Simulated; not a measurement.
# SnHgK2Se4, r2SCAN: a self-consistent calculation at fixed positions

Program: an electronic-structure code (development build), plane waves with its own PAW datasets. The cell matches entry 1535475 of the Crystallography Open Database, at 1.008 times its volume per atom.

## Input

Lengths are in Å, energies in eV and positions fractional. Keys for the starting density, mixing and convergence are left out.

```yaml
crystal:
  lattice:
    - [-4.045172, 4.045172, 3.48443]
    - [4.045172, -4.045172, 3.48443]
    - [4.045172, 4.045172, -3.48443]
  atoms:
    - { symbol: Sn, position: [0.5, 0.5, 0.0] }
    - { symbol: Hg, position: [0.0, 0.0, 0.0] }
    - { symbol: K, position: [0.5, 0.0, 0.5] }
    - { symbol: K, position: [0.0, 0.5, 0.5] }
    - { symbol: Se, position: [0.5641, 0.5641, 0.6556] }
    - { symbol: Se, position: [0.4359, 0.0915, 0.0] }
    - { symbol: Se, position: [0.9085, 0.9085, 0.3444] }
    - { symbol: Se, position: [0.0915, 0.4359, 0.0] }
kpoints:
  mp_grid: { grid: [4, 4, 3], shift: [0.0, 0.0, 0.0] }
magnetization:
  spin_polarized: false
scf:
  occupations: { method: methfessel_paxton, width: 0.0744 }
  lower_state_search: "off"
hamiltonian:
  pseudopotentials: { kind: paw }
  xc: r2scan
basis:
  ecutwfc: 500
```

## Result

- Free energy: -44870.8812 eV per cell, -5608.8601 eV per atom (its zero depends on the PAW datasets)
- Energy extrapolated to zero smearing: -44870.8812 eV per cell
- Valence electrons: 116
- k-points at the start of the run: 17
- Spin: not polarised

Electrons near each atom are the smooth valence density's integral over a sphere (radii in Å: Sn 1.40, Hg 1.40, K 1.40, Se 1.40). The spheres may overlap, only waves up to 11 Å⁻¹ are summed, and the values aren't ionic charges.

| Atom | Electrons |
|---|---|
| Sn 1 | 12.25 |
| Hg 2 | 18.58 |
| K 3 | 7.82 |
| K 4 | 7.82 |
| Se 5 | 15.03 |
| Se 6 | 15.03 |
| Se 7 | 15.03 |
| Se 8 | 15.03 |

Long-wave Fourier components of the smooth valence density, as its integral over the cell times exp(-iG·r), in electrons:

| h k l | d, Å | Re | Im |
|---|---|---|---|
| 0 0 1 | 5.721 | 26.8 | 0.00 |
| 1 -1 0 | 5.721 | 26.8 | 0.00 |
| 0 1 0 | 5.280 | 3.40 | 0.00 |
| 0 1 -1 | 5.280 | 3.40 | 0.00 |
| 1 0 0 | 5.280 | 3.40 | 0.00 |
| 1 0 -1 | 5.280 | 3.40 | 0.00 |
| 1 -1 1 | 4.045 | 9.00 | 0.00 |
| 1 -1 -1 | 4.045 | 9.00 | 0.00 |
| 1 1 -1 | 3.484 | -12.9 | 0.00 |
| 2 -1 -1 | 3.211 | 5.68 | 33.3 |
| 0 1 1 | 3.211 | 5.68 | -33.3 |
| 0 1 -2 | 3.211 | 5.68 | -33.3 |
| 1 0 1 | 3.211 | 5.68 | -33.3 |
| 1 0 -2 | 3.211 | 5.68 | -33.3 |

This state isn't known to be the ground state.
